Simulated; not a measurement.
# In4Pd2Eu2, PBE: a self-consistent calculation at fixed positions

Program: an electronic-structure code (development build), plane waves with its own PAW datasets. The cell is a known structure type with other elements put in, at an estimated volume. It was generated, and needn't be a real material.

## Input

Lengths are in Å, energies in eV and positions fractional. Keys for the starting density, mixing and convergence are left out.

```yaml
crystal:
  lattice:
    - [4.62553616, 0.0, 0.0]
    - [2.31276858, -5.46200643, 0.0]
    - [0.0, 0.0, -7.44572018]
  atoms:
    - { symbol: In, position: [0.36364, 0.27272, 0.94763] }
    - { symbol: In, position: [0.63636, 0.72728, 0.44763] }
    - { symbol: In, position: [0.63636, 0.72728, 0.05237] }
    - { symbol: In, position: [0.36364, 0.27272, 0.55237] }
    - { symbol: Pd, position: [0.78946, 0.42108, 0.75] }
    - { symbol: Pd, position: [0.21054, 0.57892, 0.25] }
    - { symbol: Eu, position: [0.07593, 0.84814, 0.75] }
    - { symbol: Eu, position: [0.92407, 0.15186, 0.25] }
kpoints:
  mp_grid: { grid: [4, 4, 3], shift: [0.0, 0.0, 0.0] }
magnetization:
  spin_polarized: true
scf:
  occupations: { method: fermi_dirac }
hamiltonian:
  pseudopotentials: { kind: paw }
  xc: pbe
basis:
  ecutwfc: 420
```

## Result

- Free energy: -53875.1031 eV per cell, -6734.3879 eV per atom (its zero depends on the PAW datasets)
- Energy extrapolated to zero smearing: -53874.9679 eV per cell
- Valence electrons: 122
- k-points at the start of the run: 26 (the crystal's symmetry wasn't imposed)
- Spin: collinear
- Total spin moment of the cell: about 14.0 μB

Electrons near each atom are the smooth valence density's integral over a sphere (radii in Å: In 1.40, Pd 1.40, Eu 1.40). The spheres may overlap, only waves up to 11 Å⁻¹ are summed, and the values aren't ionic charges. The spin moments are the program's own, from other spheres that don't overlap.

| Atom | Electrons | Spin moment, μB |
|---|---|---|
| In 1 | 11.53 | 0.00 |
| In 2 | 11.53 | 0.00 |
| In 3 | 11.53 | 0.00 |
| In 4 | 11.53 | 0.00 |
| Pd 5 | 17.30 | -0.01 |
| Pd 6 | 17.30 | -0.01 |
| Eu 7 | 14.78 | 6.73 |
| Eu 8 | 14.78 | 6.73 |

Long-wave Fourier components of the smooth valence density, as its integral over the cell times exp(-iG·r), in electrons:

| h k l | d, Å | Re | Im |
|---|---|---|---|
| 0 1 0 | 5.462 | -17.7 | 0.00 |
| 0 1 1 | 4.404 | 5.90 | 0.00 |
| 0 1 -1 | 4.404 | -5.90 | 0.00 |
| 1 1 0 | 4.259 | 3.71 | 0.00 |
| 1 0 0 | 4.259 | 3.71 | 0.00 |
| 0 0 2 | 3.723 | -21.6 | 0.00 |
| 1 1 1 | 3.697 | 6.99 | 0.00 |
| 1 1 -1 | 3.697 | -6.99 | 0.00 |
| 1 0 1 | 3.697 | -6.99 | 0.00 |
| 1 0 -1 | 3.697 | 6.99 | 0.00 |
| 0 1 2 | 3.076 | 6.00 | 0.00 |
| 0 1 -2 | 3.076 | 6.00 | 0.00 |
| 1 2 0 | 2.861 | 11.7 | 0.00 |
| 1 -1 0 | 2.861 | 11.7 | 0.00 |

This state isn't known to be the ground state.
